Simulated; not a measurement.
# Pt4Sb8, PBE: a self-consistent calculation at fixed positions

Program: an electronic-structure code (development build), plane waves with its own PAW datasets. The cell is a known structure type with other elements put in, at an estimated volume. It was generated, and needn't be a real material.

## Input

Lengths are in Å, energies in eV and positions fractional. Keys for the starting density, mixing and convergence are left out.

```yaml
crystal:
  lattice:
    - [6.408878, 0.0, 0.0]
    - [0.0, 6.408878, 0.0]
    - [0.0, 0.0, 6.408878]
  atoms:
    - { symbol: Pt, position: [0.0, 0.0, 0.0] }
    - { symbol: Pt, position: [0.5, 0.0, 0.5] }
    - { symbol: Pt, position: [0.5, 0.5, 0.0] }
    - { symbol: Pt, position: [0.0, 0.5, 0.5] }
    - { symbol: Sb, position: [0.394, 0.394, 0.394] }
    - { symbol: Sb, position: [0.106, 0.606, 0.894] }
    - { symbol: Sb, position: [0.894, 0.106, 0.606] }
    - { symbol: Sb, position: [0.606, 0.894, 0.106] }
    - { symbol: Sb, position: [0.606, 0.606, 0.606] }
    - { symbol: Sb, position: [0.894, 0.394, 0.106] }
    - { symbol: Sb, position: [0.106, 0.894, 0.394] }
    - { symbol: Sb, position: [0.394, 0.106, 0.894] }
kpoints:
  mp_grid: { grid: [3, 3, 3], shift: [0.5, 0.5, 0.5] }
magnetization:
  spin_polarized: false
scf:
  occupations: { method: fermi_dirac }
  lower_state_search: "off"
hamiltonian:
  pseudopotentials: { kind: paw }
  xc: pbe
basis:
  ecutwfc: 420
```

## Result

- Free energy: -101968.1575 eV per cell, -8497.3465 eV per atom (its zero depends on the PAW datasets)
- Energy extrapolated to zero smearing: -101968.1412 eV per cell
- Valence electrons: 192
- k-points at the start of the run: 4
- Spin: not polarised

Electrons near each atom are the smooth valence density's integral over a sphere (radii in Å: Pt 1.40, Sb 1.40). The spheres may overlap, only waves up to 11 Å⁻¹ are summed, and the values aren't ionic charges.

| Atom | Electrons |
|---|---|
| Pt 1 | 17.11 |
| Pt 2 | 17.11 |
| Pt 3 | 17.11 |
| Pt 4 | 17.11 |
| Sb 5 | 13.41 |
| Sb 6 | 13.41 |
| Sb 7 | 13.41 |
| Sb 8 | 13.41 |
| Sb 9 | 13.41 |
| Sb 10 | 13.41 |
| Sb 11 | 13.41 |
| Sb 12 | 13.41 |

Long-wave Fourier components of the smooth valence density, as its integral over the cell times exp(-iG·r), in electrons:

| h k l | d, Å | Re | Im |
|---|---|---|---|
| 1 1 1 | 3.700 | 11.1 | 0.00 |
| 1 1 -1 | 3.700 | 11.1 | 0.00 |
| 1 -1 1 | 3.700 | 11.1 | 0.00 |
| 1 -1 -1 | 3.700 | 11.1 | 0.00 |
| 0 0 2 | 3.204 | 63.8 | 0.00 |
| 0 2 0 | 3.204 | 63.8 | 0.00 |
| 2 0 0 | 3.204 | 63.8 | 0.00 |
| 0 2 1 | 2.866 | 40.9 | 0.00 |
| 0 2 -1 | 2.866 | -40.9 | 0.00 |
| 1 0 2 | 2.866 | 40.9 | 0.00 |
| 1 0 -2 | 2.866 | -40.9 | 0.00 |
| 2 1 0 | 2.866 | 40.9 | 0.00 |
| 2 -1 0 | 2.866 | -40.9 | 0.00 |
| 1 1 2 | 2.616 | -29.6 | 0.00 |

This state isn't known to be the ground state.
